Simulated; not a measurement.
# O4Bi2IB, a composed functional: a self-consistent calculation at fixed positions

Program: an electronic-structure code (development build), plane waves with its own PAW datasets. The cell is a known structure type with other elements put in, at an estimated volume. It was generated, and needn't be a real material.

## Input

Lengths are in Å, energies in eV and positions fractional. Keys for the starting density, mixing and convergence are left out.

```yaml
crystal:
  lattice:
    - [3.786852, 0.0, 0.0]
    - [0.0, 3.786852, 0.0]
    - [0.0, 0.0, 9.30162]
  atoms:
    - { symbol: O, position: [0.0, 0.5, 0.1395] }
    - { symbol: O, position: [0.5, 0.0, 0.1395] }
    - { symbol: O, position: [0.0, 0.5, 0.8605] }
    - { symbol: O, position: [0.5, 0.0, 0.8605] }
    - { symbol: Bi, position: [0.5, 0.5, 0.258] }
    - { symbol: Bi, position: [0.5, 0.5, 0.742] }
    - { symbol: I, position: [0.0, 0.0, 0.5] }
    - { symbol: B, position: [0.0, 0.0, 0.0] }
kpoints:
  mp_grid: { grid: [5, 5, 2], shift: [0.0, 0.0, 0.0] }
magnetization:
  spin_polarized: false
scf:
  occupations: { method: gaussian, width: 0.1483 }
  lower_state_search: "off"
hamiltonian:
  pseudopotentials: { kind: paw }
  xc: { exchange: { b88: 0.46, rpbe: 0.54 }, correlation: pbe }
basis:
  ecutwfc: 420
```

## Result

- Free energy: -34803.1250 eV per cell, -4350.3906 eV per atom (its zero depends on the PAW datasets)
- Energy extrapolated to zero smearing: -34803.1192 eV per cell
- Valence electrons: 74
- k-points at the start of the run: 12
- Spin: not polarised

Electrons near each atom are the smooth valence density's integral over a sphere (radii in Å: O 0.95, Bi 1.40, I 1.40, B 1.15). The spheres may overlap, only waves up to 11 Å⁻¹ are summed, and the values aren't ionic charges.

| Atom | Electrons |
|---|---|
| O 1 | 5.57 |
| O 2 | 5.57 |
| O 3 | 5.57 |
| O 4 | 5.57 |
| Bi 5 | 12.84 |
| Bi 6 | 12.84 |
| I 7 | 15.17 |
| B 8 | 1.69 |

Long-wave Fourier components of the smooth valence density, as its integral over the cell times exp(-iG·r), in electrons:

| h k l | d, Å | Re | Im |
|---|---|---|---|
| 0 0 1 | 9.302 | 0.25 | 0.00 |
| 0 0 2 | 4.651 | -10.3 | 0.00 |
| 0 1 0 | 3.787 | -5.70 | 0.00 |
| 1 0 0 | 3.787 | -5.70 | 0.00 |
| 0 1 1 | 3.507 | -9.10 | 0.00 |
| 0 1 -1 | 3.507 | -9.10 | 0.00 |
| 1 0 1 | 3.507 | -9.10 | 0.00 |
| 1 0 -1 | 3.507 | -9.10 | 0.00 |
| 0 0 3 | 3.100 | -22.7 | 0.00 |
| 0 1 2 | 2.937 | 26.2 | 0.00 |
| 0 1 -2 | 2.937 | 26.2 | 0.00 |
| 1 0 2 | 2.937 | 26.2 | 0.00 |
| 1 0 -2 | 2.937 | 26.2 | 0.00 |
| 1 1 0 | 2.678 | 7.23 | 0.00 |

This state isn't known to be the ground state.
